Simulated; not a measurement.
# Se4Cs2Fe2, PBEsol with spin-orbit coupling: a self-consistent calculation at fixed positions

Program: an electronic-structure code (development build), plane waves with its own PAW datasets. The cell is a known structure type with other elements put in, then strained and with its atoms displaced. It was generated, and needn't be a real material.

## Input

Lengths are in Å, energies in eV and positions fractional. Keys for the starting density, mixing and convergence are left out.

```yaml
crystal:
  lattice:
    - [-0.094583, -0.03142, 5.417143]
    - [7.357494, 0.024999, -0.124423]
    - [3.746935, 6.124686, -2.805333]
  atoms:
    - { symbol: Se, position: [0.016487, 0.244298, 0.006511] }
    - { symbol: Se, position: [0.997739, 0.755242, 0.005903] }
    - { symbol: Cs, position: [0.333078, 0.677089, 0.654405] }
    - { symbol: Cs, position: [0.670028, 0.3209, 0.341783] }
    - { symbol: Fe, position: [0.242598, 0.007136, 0.000885], spin: 4, spin_axis: [0.48608, 0.79454, -0.36393] }
    - { symbol: Fe, position: [0.752647, 0.997799, 0.002679], spin: -4, spin_axis: [0.48608, 0.79454, -0.36393] }
    - { symbol: Se, position: [0.662307, 0.842635, 0.299062] }
    - { symbol: Se, position: [0.352363, 0.156355, 0.690146] }
kpoints:
  mp_grid: { grid: [4, 3, 3], shift: [0.0, 0.5, 0.0] }
magnetization:
  noncollinear: true
  spin_orbit: true
scf:
  occupations: { method: methfessel_paxton, width: 0.0337 }
hamiltonian:
  pseudopotentials: { kind: paw_fr }
  xc: pbesol
basis:
  ecutwfc: 420
```

## Result

- Free energy: -41781.2829 eV per cell, -5222.6604 eV per atom (its zero depends on the PAW datasets)
- Energy extrapolated to zero smearing: -41781.2829 eV per cell
- Valence electrons: 114
- k-points at the start of the run: 36
- Spin: spinor wavefunctions
- Total spin moment of the cell: about (0.0, 0.0, 0.0) μB

Electrons near each atom are the smooth valence density's integral over a sphere (radii in Å: Se 1.40, Cs 1.40, Fe 1.40). The spheres may overlap, only waves up to 11 Å⁻¹ are summed, and the values aren't ionic charges. The spin moments are the program's own, under a smooth weight round each atom that overlaps its neighbours', so an atom can show some of a neighbour's spin and they needn't add up to the total.

| Atom | Electrons | Spin moment (x, y, z), μB |
|---|---|---|
| Se 1 | 15.21 | 0.01, 0.03, 0.00 |
| Se 2 | 15.19 | 0.00, 0.01, 0.00 |
| Cs 3 | 6.69 | 0.00, 0.00, 0.00 |
| Cs 4 | 6.69 | 0.00, 0.00, 0.00 |
| Fe 5 | 16.02 | 0.52, 2.41, -0.29 |
| Fe 6 | 16.07 | -0.52, -2.39, 0.29 |
| Se 7 | 15.19 | -0.01, -0.03, 0.01 |
| Se 8 | 15.12 | -0.01, -0.02, 0.00 |

Long-wave Fourier components of the smooth valence density, as its integral over the cell times exp(-iG·r), in electrons:

| h k l | d, Å | Re | Im |
|---|---|---|---|
| 0 1 1 | 6.316 | 40.8 | -0.28 |
| 0 1 0 | 6.279 | 40.4 | -0.46 |
| 0 0 1 | 6.096 | 40.8 | -1.86 |
| 1 0 -1 | 4.969 | 6.76 | 1.29 |
| 1 0 0 | 4.928 | 7.20 | -0.46 |
| 1 -1 -1 | 4.433 | -12.1 | 1.95 |
| 1 1 0 | 4.290 | -16.7 | 1.11 |
| 0 2 1 | 3.677 | 33.2 | 1.01 |
| 1 -1 -2 | 3.608 | 6.04 | -0.51 |
| 0 1 2 | 3.567 | 10.5 | -2.39 |
| 1 -1 0 | 3.563 | 8.32 | -0.43 |
| 0 1 -1 | 3.547 | 10.2 | 0.61 |
| 1 1 -1 | 3.517 | 2.88 | -0.56 |
| 1 1 1 | 3.500 | 3.38 | -0.06 |

This state isn't known to be the ground state.
